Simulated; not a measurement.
# B4Er2C4, PBE: a self-consistent calculation at fixed positions

Program: an electronic-structure code (development build), plane waves with its own PAW datasets. The cell is strained, with displaced atoms. It was generated, and needn't be a real material.

## Input

Lengths are in Å, energies in eV and positions fractional. Keys for the starting density, mixing and convergence are left out.

```yaml
crystal:
  lattice:
    - [5.264657, 0.09875, -0.111718]
    - [0.09875, 5.389292, 0.032621]
    - [-0.073457, 0.021449, 3.421056]
  atoms:
    - { symbol: B, position: [0.365813, 0.867616, 0.490733] }
    - { symbol: B, position: [0.145599, 0.362422, 0.490205] }
    - { symbol: B, position: [0.62989, 0.141713, 0.480428] }
    - { symbol: B, position: [0.862462, 0.634467, 0.506176] }
    - { symbol: Er, position: [0.999624, 0.986799, 0.006017] }
    - { symbol: Er, position: [0.499344, 0.496546, 0.993908] }
    - { symbol: C, position: [0.154973, 0.664716, 0.490962] }
    - { symbol: C, position: [0.332902, 0.148376, 0.497541] }
    - { symbol: C, position: [0.836616, 0.33384, 0.493386] }
    - { symbol: C, position: [0.681395, 0.841026, 0.504317] }
kpoints:
  mp_grid: { grid: [4, 4, 5], shift: [0.0, 0.5, 0.0] }
magnetization:
  spin_polarized: false
scf:
  occupations: { method: fermi_dirac }
  lower_state_search: "off"
hamiltonian:
  pseudopotentials: { kind: paw }
  xc: pbe
basis:
  ecutwfc: 420
```

## Result

- Free energy: -25802.9663 eV per cell, -2580.2966 eV per atom (its zero depends on the PAW datasets)
- Energy extrapolated to zero smearing: -25802.4647 eV per cell
- Valence electrons: 72
- k-points at the start of the run: 40
- Spin: not polarised

Electrons near each atom are the smooth valence density's integral over a sphere (radii in Å: B 1.15, Er 1.40, C 1.06). The spheres may overlap, only waves up to 11 Å⁻¹ are summed, and the values aren't ionic charges.

| Atom | Electrons |
|---|---|
| B 1 | 3.80 |
| B 2 | 3.79 |
| B 3 | 3.85 |
| B 4 | 4.04 |
| Er 5 | 20.23 |
| Er 6 | 20.20 |
| C 7 | 4.31 |
| C 8 | 4.47 |
| C 9 | 4.27 |
| C 10 | 4.36 |

Long-wave Fourier components of the smooth valence density, as its integral over the cell times exp(-iG·r), in electrons:

| h k l | d, Å | Re | Im |
|---|---|---|---|
| 0 1 0 | 5.386 | 0.35 | 1.16 |
| 1 0 0 | 5.258 | 0.36 | 0.10 |
| 1 1 0 | 3.835 | 26.9 | 2.06 |
| 1 -1 0 | 3.694 | 26.7 | -2.15 |
| 0 0 1 | 3.418 | 14.0 | -0.57 |
| 1 0 -1 | 2.924 | -0.11 | 0.96 |
| 0 1 1 | 2.904 | -0.50 | -0.24 |
| 0 1 -1 | 2.869 | -0.17 | 1.92 |
| 1 0 1 | 2.811 | -0.41 | -1.20 |
| 0 2 0 | 2.693 | 22.3 | 2.68 |
| 2 0 0 | 2.629 | 21.5 | 0.34 |
| 1 1 -1 | 2.580 | 30.1 | 1.42 |
| 1 -1 -1 | 2.560 | 29.8 | -1.28 |
| 1 1 1 | 2.525 | 29.7 | 1.19 |

This state isn't known to be the ground state.
